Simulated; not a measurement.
# Cs2Cu4Cl6, a composed functional: a self-consistent calculation at fixed positions

Program: an electronic-structure code (development build), plane waves with its own PAW datasets. The cell is a known structure type with other elements put in, at an estimated volume. It was generated, and needn't be a real material.

## Input

Lengths are in Å, energies in eV and positions fractional. Keys for the starting density, mixing and convergence are left out.

```yaml
crystal:
  lattice:
    - [4.852473, 6.069893, 0.0]
    - [4.852473, -6.069893, 0.0]
    - [0.0, 0.0, -5.715279]
  atoms:
    - { symbol: Cs, position: [0.678, 0.322, 0.75] }
    - { symbol: Cs, position: [0.322, 0.678, 0.25] }
    - { symbol: Cu, position: [0.844, 0.844, 0.0] }
    - { symbol: Cu, position: [0.156, 0.156, 0.5] }
    - { symbol: Cu, position: [0.156, 0.156, 0.0] }
    - { symbol: Cu, position: [0.844, 0.844, 0.5] }
    - { symbol: Cl, position: [0.1181, 0.8819, 0.75] }
    - { symbol: Cl, position: [0.8819, 0.1181, 0.25] }
    - { symbol: Cl, position: [0.596, 0.8332, 0.75] }
    - { symbol: Cl, position: [0.404, 0.1668, 0.25] }
    - { symbol: Cl, position: [0.8332, 0.596, 0.25] }
    - { symbol: Cl, position: [0.1668, 0.404, 0.75] }
kpoints:
  mp_grid: { grid: [3, 3, 3], shift: [0.5, 0.5, 0.5] }
magnetization:
  spin_polarized: false
scf:
  occupations: { method: fermi_dirac, width: 0.0115 }
  lower_state_search: "off"
hamiltonian:
  pseudopotentials: { kind: paw }
  xc:
    exchange: { pbe: { weight: 1.0, kappa: 0.966, mu: 0.2352 } }
    correlation: pbesol
basis:
  ecutwfc: 420
```

## Result

- Free energy: -44489.7596 eV per cell, -3707.4800 eV per atom (its zero depends on the PAW datasets)
- Energy extrapolated to zero smearing: -44489.7596 eV per cell
- Valence electrons: 136
- k-points at the start of the run: 8
- Spin: not polarised

Electrons near each atom are the smooth valence density's integral over a sphere (radii in Å: Cs 1.40, Cu 1.40, Cl 1.28). The spheres may overlap, only waves up to 11 Å⁻¹ are summed, and the values aren't ionic charges.

| Atom | Electrons |
|---|---|
| Cs 1 | 6.68 |
| Cs 2 | 6.68 |
| Cu 3 | 18.32 |
| Cu 4 | 18.32 |
| Cu 5 | 18.32 |
| Cu 6 | 18.32 |
| Cl 7 | 6.23 |
| Cl 8 | 6.23 |
| Cl 9 | 6.24 |
| Cl 10 | 6.24 |
| Cl 11 | 6.24 |
| Cl 12 | 6.24 |

Long-wave Fourier components of the smooth valence density, as its integral over the cell times exp(-iG·r), in electrons:

| h k l | d, Å | Re | Im |
|---|---|---|---|
| 1 0 0 | 7.580 | 39.0 | 0.00 |
| 0 1 0 | 7.580 | 39.0 | 0.00 |
| 1 -1 0 | 6.070 | 65.2 | 0.00 |
| 1 1 0 | 4.853 | -23.4 | 0.00 |
| 1 0 1 | 4.564 | 0.65 | 0.00 |
| 1 0 -1 | 4.564 | -0.65 | 0.00 |
| 0 1 1 | 4.564 | -0.65 | 0.00 |
| 0 1 -1 | 4.564 | 0.65 | 0.00 |
| 1 -1 1 | 4.161 | -2.34 | 0.00 |
| 1 -1 -1 | 4.161 | 2.34 | 0.00 |
| 2 0 0 | 3.790 | -30.1 | 0.00 |
| 0 2 0 | 3.790 | -30.1 | 0.00 |
| 2 -1 0 | 3.735 | 40.6 | 0.00 |
| 1 -2 0 | 3.735 | 40.6 | 0.00 |

This state isn't known to be the ground state.
